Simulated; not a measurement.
# H2, CAM-B3LYP: a self-consistent calculation at fixed positions

Program: an electronic-structure code (development build), plane waves with its own PAW datasets. The system is an isolated atom, molecule or cluster in a periodic box.

## Input

Lengths are in Å, energies in eV and positions fractional. Keys for the starting density, mixing and convergence are left out.

```yaml
crystal:
  lattice:
    - [11.439458, 0.0, 0.0]
    - [0.0, 11.439458, 0.0]
    - [0.0, 0.0, 11.439458]
  atoms:
    - { symbol: H, position: [0.5, 0.5, 0.470741571], spin: 1.0 }
    - { symbol: H, position: [0.5, 0.5, 0.529258429], spin: 1.0 }
kpoints:
  mp_grid: { grid: [1, 1, 1], shift: [0, 0, 0] }
magnetization:
  spin_polarized: true
scf:
  occupations: { method: fermi_dirac }
hamiltonian:
  pseudopotentials: { kind: paw }
  xc: cam_b3lyp
basis:
  ecutwfc: 420
```

## Result

- Free energy: -31.7786 eV per cell, -15.8893 eV per atom (its zero depends on the PAW datasets)
- Valence electrons: 2
- k-points at the start of the run: 1
- Spin: collinear, with every site's spin moment under 0.01 μB

Electrons near each atom are the smooth valence density's integral over a sphere (radii in Å: H 0.66). The spheres may overlap, only waves up to 11 Å⁻¹ are summed, and the values aren't ionic charges.

| Atom | Electrons |
|---|---|
| H 1 | 0.86 |
| H 2 | 0.86 |

Long-wave Fourier components of the smooth valence density, as its integral over the cell times exp(-iG·r), in electrons:

| h k l | d, Å | Re | Im |
|---|---|---|---|
| 0 0 1 | 11.440 | -1.92 | 0.00 |
| 0 1 0 | 11.440 | -1.94 | 0.00 |
| 1 0 0 | 11.440 | -1.94 | 0.00 |
| 0 1 1 | 8.089 | 1.86 | 0.00 |
| 0 1 -1 | 8.089 | 1.86 | 0.00 |
| 1 0 1 | 8.089 | 1.86 | 0.00 |
| 1 0 -1 | 8.089 | 1.86 | 0.00 |
| 1 1 0 | 8.089 | 1.88 | 0.00 |
| 1 -1 0 | 8.089 | 1.88 | 0.00 |
| 1 1 1 | 6.605 | -1.81 | 0.00 |
| 1 1 -1 | 6.605 | -1.81 | 0.00 |
| 1 -1 1 | 6.605 | -1.81 | 0.00 |
| 1 -1 -1 | 6.605 | -1.81 | 0.00 |
| 0 0 2 | 5.720 | 1.71 | 0.00 |

This state isn't known to be the ground state.
